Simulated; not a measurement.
# Ru2B8, PBE with spin-orbit coupling: a self-consistent calculation at fixed positions

Program: an electronic-structure code (development build), plane waves with its own PAW datasets. The cell is a known structure type with other elements put in, at an estimated volume. It was generated, and needn't be a real material.

## Input

Lengths are in Å, energies in eV and positions fractional. Keys for the starting density, mixing and convergence are left out.

```yaml
crystal:
  lattice:
    - [4.666287, 0.0, 0.0]
    - [0.0, 5.399566, 0.0]
    - [0.0, 0.0, 3.056537]
  atoms:
    - { symbol: Ru, position: [0.0, 0.0, 0.0] }
    - { symbol: Ru, position: [0.5, 0.5, 0.5] }
    - { symbol: B, position: [0.2487, 0.3123, 0.0] }
    - { symbol: B, position: [0.7513, 0.6877, 0.0] }
    - { symbol: B, position: [0.7487, 0.1877, 0.5] }
    - { symbol: B, position: [0.2513, 0.8123, 0.5] }
    - { symbol: B, position: [0.3411, 0.1263, 0.5] }
    - { symbol: B, position: [0.6589, 0.8737, 0.5] }
    - { symbol: B, position: [0.8411, 0.3737, 0.0] }
    - { symbol: B, position: [0.1589, 0.6263, 0.0] }
kpoints:
  mp_grid: { grid: [4, 4, 6], shift: [0.5, 0.5, 0.0] }
magnetization:
  noncollinear: true
  spin_orbit: true
scf:
  occupations: { method: fermi_dirac }
hamiltonian:
  pseudopotentials: { kind: paw_fr }
  xc: pbe
basis:
  ecutwfc: 420
```

## Result

- Free energy: -13007.4174 eV per cell, -1300.7417 eV per atom (its zero depends on the PAW datasets)
- Energy extrapolated to zero smearing: -13007.3769 eV per cell
- Valence electrons: 56
- k-points at the start of the run: 16
- Spin: spinor wavefunctions, with every site's spin moment under 0.01 μB

Electrons near each atom are the smooth valence density's integral over a sphere (radii in Å: Ru 1.40, B 1.15). The spheres may overlap, only waves up to 11 Å⁻¹ are summed, and the values aren't ionic charges.

| Atom | Electrons |
|---|---|
| Ru 1 | 16.29 |
| Ru 2 | 16.29 |
| B 3 | 3.50 |
| B 4 | 3.50 |
| B 5 | 3.50 |
| B 6 | 3.50 |
| B 7 | 3.37 |
| B 8 | 3.37 |
| B 9 | 3.37 |
| B 10 | 3.37 |

Long-wave Fourier components of the smooth valence density, as its integral over the cell times exp(-iG·r), in electrons:

| h k l | d, Å | Re | Im |
|---|---|---|---|
| 1 1 0 | 3.531 | 19.4 | 0.00 |
| 1 -1 0 | 3.531 | 19.4 | 0.00 |
| 0 2 0 | 2.700 | 14.1 | 0.00 |
| 0 1 1 | 2.660 | 12.2 | 0.00 |
| 0 1 -1 | 2.660 | 12.2 | 0.00 |
| 1 0 1 | 2.557 | 18.7 | 0.00 |
| 1 0 -1 | 2.557 | 18.7 | 0.00 |
| 1 2 0 | 2.337 | -0.42 | 0.00 |
| 1 -2 0 | 2.337 | 0.42 | 0.00 |
| 2 0 0 | 2.333 | 9.68 | 0.00 |
| 1 1 1 | 2.311 | -1.11 | 0.00 |
| 1 1 -1 | 2.311 | -1.11 | 0.00 |
| 1 -1 1 | 2.311 | 1.11 | 0.00 |
| 1 -1 -1 | 2.311 | 1.11 | 0.00 |

This state isn't known to be the ground state.
